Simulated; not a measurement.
# YCl6LiCs2, a composed functional +U: a self-consistent calculation at fixed positions

Program: an electronic-structure code (development build), plane waves with its own PAW datasets. The cell matches entry 4344486 of the Crystallography Open Database, at 0.971 times its volume per atom.

## Input

Lengths are in Å, energies in eV and positions fractional. Keys for the starting density, mixing and convergence are left out.

```yaml
crystal:
  lattice:
    - [0.0, 5.191576, 5.191576]
    - [5.191576, 0.0, 5.191576]
    - [5.191576, 5.191576, 0.0]
  atoms:
    - { symbol: "Y", position: [0.0, 0.0, 0.0] }
    - { symbol: Cl, position: [0.74954, 0.25046, 0.25046] }
    - { symbol: Cl, position: [0.25046, 0.74954, 0.25046] }
    - { symbol: Cl, position: [0.25046, 0.74954, 0.74954] }
    - { symbol: Cl, position: [0.74954, 0.25046, 0.74954] }
    - { symbol: Cl, position: [0.25046, 0.25046, 0.74954] }
    - { symbol: Cl, position: [0.74954, 0.74954, 0.25046] }
    - { symbol: Li, position: [0.5, 0.5, 0.5] }
    - { symbol: Cs, position: [0.25, 0.25, 0.25] }
    - { symbol: Cs, position: [0.75, 0.75, 0.75] }
kpoints:
  mp_grid: { grid: [3, 3, 3], shift: [0.0, 0.0, 0.0] }
magnetization:
  spin_polarized: false
scf:
  occupations: { method: fermi_dirac }
  lower_state_search: "off"
hamiltonian:
  pseudopotentials: { kind: paw }
  xc: { exchange: rpw86, correlation: lda }
  hubbard:
    projectors: all-electron-ortho-atomic
    sites: [{ species: "Y", l: d, u_eff: 6.54 }]
basis:
  ecutwfc: 420
```

## Result

- Free energy: -22415.3250 eV per cell, -2241.5325 eV per atom (its zero depends on the PAW datasets)
- Energy extrapolated to zero smearing: -22415.3250 eV per cell
- Valence electrons: 74
- k-points at the start of the run: 4
- Spin: not polarised

Electrons near each atom are the smooth valence density's integral over a sphere (radii in Å: Y 1.40, Cl 1.28, Li 1.40, Cs 1.40). The spheres may overlap, only waves up to 11 Å⁻¹ are summed, and the values aren't ionic charges.

| Atom | Electrons |
|---|---|
| Y 1 | 8.72 |
| Cl 2 | 6.32 |
| Cl 3 | 6.32 |
| Cl 4 | 6.32 |
| Cl 5 | 6.32 |
| Cl 6 | 6.32 |
| Cl 7 | 6.32 |
| Li 8 | 2.54 |
| Cs 9 | 6.68 |
| Cs 10 | 6.68 |

Eigenvalues of the Hubbard occupation matrices (for one spin):

- Y 1 4d: 0.08 0.08 0.08 0.21 0.21

Long-wave Fourier components of the smooth valence density, as its integral over the cell times exp(-iG·r), in electrons:

| h k l | d, Å | Re | Im |
|---|---|---|---|
| 0 1 0 | 5.995 | 5.92 | 0.00 |
| 1 0 0 | 5.995 | 5.92 | 0.00 |
| 1 1 1 | 5.995 | 5.92 | 0.00 |
| 0 0 1 | 5.995 | 5.92 | 0.00 |
| 0 1 1 | 5.192 | 9.63 | 0.00 |
| 1 0 1 | 5.192 | 9.63 | 0.00 |
| 1 1 0 | 5.192 | 9.63 | 0.00 |
| 1 -1 0 | 3.671 | 7.47 | 0.00 |
| 0 1 -1 | 3.671 | 7.47 | 0.00 |
| 1 0 -1 | 3.671 | 7.47 | 0.00 |
| 1 1 2 | 3.671 | 7.47 | 0.00 |
| 1 2 1 | 3.671 | 7.47 | 0.00 |
| 2 1 1 | 3.671 | 7.47 | 0.00 |
| 0 2 1 | 3.131 | 3.60 | 0.00 |

This state isn't known to be the ground state.
